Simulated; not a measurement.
# NC2O2H3, PBE: a self-consistent calculation at fixed positions

Program: an electronic-structure code (development build), plane waves with its own PAW datasets. The system is an isolated atom, molecule or cluster in a periodic box.

## Input

Lengths are in Å, energies in eV and positions fractional. Keys for the starting density, mixing and convergence are left out.

```yaml
crystal:
  lattice:
    - [10.974711, 0.0, 0.0]
    - [0.0, 11.191303, 0.0]
    - [0.0, 0.0, 12.907558]
  atoms:
    - { symbol: "N", position: [0.435230479, 0.492390258, 0.494461363], spin: 0.0 }
    - { symbol: C, position: [0.532563149, 0.477112135, 0.418628164], spin: 1.0 }
    - { symbol: O, position: [0.423745941, 0.614303375, 0.510826028], spin: 1.0 }
    - { symbol: C, position: [0.489494322, 0.444806526, 0.593569767], spin: 0.0 }
    - { symbol: O, position: [0.419279299, 0.399930374, 0.65803387], spin: 0.0 }
    - { symbol: H, position: [0.550175612, 0.385696625, 0.408639158], spin: 0.0 }
    - { symbol: H, position: [0.497169432, 0.51013052, 0.34196613], spin: 0.0 }
    - { symbol: H, position: [0.580720701, 0.457289262, 0.610645991], spin: 0.0 }
kpoints:
  mp_grid: { grid: [1, 1, 1], shift: [0.0, 0.0, 0.0] }
magnetization:
  spin_polarized: true
scf:
  occupations: { method: gaussian, width: 0.1031 }
hamiltonian:
  pseudopotentials: { kind: paw }
  xc: pbe
basis:
  ecutwfc: 420
```

## Result

- Free energy: -2061.5530 eV per cell, -257.6941 eV per atom (its zero depends on the PAW datasets)
- Energy extrapolated to zero smearing: -2061.5530 eV per cell
- Valence electrons: 28
- k-points at the start of the run: 1
- Spin: collinear
- Total spin moment of the cell: about 0.0 μB

Electrons near each atom are the smooth valence density's integral over a sphere (radii in Å: N 1.02, C 1.06, O 0.95, H 0.66). The spheres may overlap, only waves up to 11 Å⁻¹ are summed, and the values aren't ionic charges. The spin moments are the program's own, from other spheres that don't overlap.

| Atom | Electrons | Spin moment, μB |
|---|---|---|
| N 1 | 5.42 | -0.09 |
| C 2 | 4.34 | 0.12 |
| O 3 | 5.62 | -0.30 |
| C 4 | 5.02 | 0.00 |
| O 5 | 5.86 | 0.00 |
| H 6 | 0.93 | 0.01 |
| H 7 | 0.82 | 0.00 |
| H 8 | 0.94 | 0.00 |

Long-wave Fourier components of the smooth valence density, as its integral over the cell times exp(-iG·r), in electrons:

| h k l | d, Å | Re | Im |
|---|---|---|---|
| 0 0 1 | 12.908 | -22.6 | 4.83 |
| 0 1 0 | 11.191 | -23.9 | -2.37 |
| 1 0 0 | 10.975 | -24.9 | -6.43 |
| 0 1 1 | 8.456 | 22.3 | -3.32 |
| 0 1 -1 | 8.456 | 16.4 | 3.95 |
| 1 0 1 | 8.361 | 23.1 | 1.13 |
| 1 0 -1 | 8.361 | 17.2 | 9.18 |
| 1 1 0 | 7.836 | 21.7 | 7.27 |
| 1 -1 0 | 7.836 | 21.0 | 2.89 |
| 1 1 1 | 6.698 | -23.2 | -2.88 |
| 1 1 -1 | 6.698 | -13.5 | -6.13 |
| 1 -1 1 | 6.698 | -16.1 | 0.70 |
| 1 -1 -1 | 6.698 | -16.5 | -8.10 |
| 0 0 2 | 6.454 | 11.1 | -5.01 |

This state isn't known to be the ground state.
